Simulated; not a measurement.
# Yb2N4H8, PBE: a self-consistent calculation at fixed positions

Program: an electronic-structure code (development build), plane waves with its own PAW datasets. The cell is strained, with displaced atoms. It was generated, and needn't be a real material.

## Input

Lengths are in Å, energies in eV and positions fractional. Keys for the starting density, mixing and convergence are left out.

```yaml
crystal:
  lattice:
    - [0.074605, 4.997409, -0.000515]
    - [5.078126, 0.074605, -0.111056]
    - [2.687645, 2.536523, -5.207311]
  atoms:
    - { symbol: Yb, position: [0.007983, 0.000383, 0.000719] }
    - { symbol: Yb, position: [0.751576, 0.245492, 0.502151] }
    - { symbol: "N", position: [0.243112, 0.243886, 0.501301] }
    - { symbol: "N", position: [0.00277, 0.496642, 0.014556] }
    - { symbol: "N", position: [0.492638, 0.002039, 0.004058] }
    - { symbol: "N", position: [0.754551, 0.757342, 0.489615] }
    - { symbol: H, position: [0.306136, 0.460742, 0.39788] }
    - { symbol: H, position: [0.2204, 0.563483, 0.883241] }
    - { symbol: H, position: [0.313571, 0.147409, 0.397319] }
    - { symbol: H, position: [0.891536, 0.540976, 0.892373] }
    - { symbol: H, position: [0.453962, 0.10395, 0.108819] }
    - { symbol: H, position: [0.541798, 0.687725, 0.614988] }
    - { symbol: H, position: [0.452157, 0.783979, 0.11151] }
    - { symbol: H, position: [0.849346, 0.697127, 0.612795] }
kpoints:
  mp_grid: { grid: [4, 4, 4], shift: [0.5, 0.5, 0.5] }
magnetization:
  spin_polarized: false
scf:
  occupations: { method: fermi_dirac, width: 0.0248 }
  lower_state_search: "off"
hamiltonian:
  pseudopotentials: { kind: paw }
  xc: pbe
basis:
  ecutwfc: 420
```

## Result

- Free energy: -29259.8487 eV per cell, -2089.9892 eV per atom (its zero depends on the PAW datasets)
- Energy extrapolated to zero smearing: -29259.8396 eV per cell
- Valence electrons: 76
- k-points at the start of the run: 32
- Spin: not polarised

Electrons near each atom are the smooth valence density's integral over a sphere (radii in Å: Yb 1.40, N 1.02, H 0.66). The spheres may overlap, only waves up to 11 Å⁻¹ are summed, and the values aren't ionic charges.

| Atom | Electrons |
|---|---|
| Yb 1 | 22.13 |
| Yb 2 | 22.13 |
| N 3 | 5.41 |
| N 4 | 5.22 |
| N 5 | 5.37 |
| N 6 | 5.32 |
| H 7 | 1.05 |
| H 8 | 0.98 |
| H 9 | 1.12 |
| H 10 | 0.88 |
| H 11 | 1.05 |
| H 12 | 1.03 |
| H 13 | 1.04 |
| H 14 | 1.00 |

Long-wave Fourier components of the smooth valence density, as its integral over the cell times exp(-iG·r), in electrons:

| h k l | d, Å | Re | Im |
|---|---|---|---|
| 0 0 1 | 5.148 | -0.05 | -0.49 |
| 0 1 1 | 4.631 | 18.4 | 18.6 |
| 1 0 0 | 4.496 | 18.9 | 17.3 |
| 1 0 1 | 4.493 | 18.0 | -20.1 |
| 0 1 0 | 4.474 | 19.4 | -18.7 |
| 1 1 1 | 3.613 | 0.12 | -0.58 |
| 1 -1 0 | 3.508 | 0.05 | -0.15 |
| 1 1 2 | 3.001 | 16.9 | -0.79 |
| 1 -1 -1 | 2.941 | 16.8 | -1.46 |
| 1 1 0 | 2.916 | 16.8 | -0.73 |
| 0 1 2 | 2.902 | 17.4 | -17.4 |
| 1 -1 1 | 2.858 | 16.6 | -1.52 |
| 1 0 -1 | 2.830 | 16.6 | -17.8 |
| 1 0 2 | 2.828 | 17.4 | 15.5 |

This state isn't known to be the ground state.
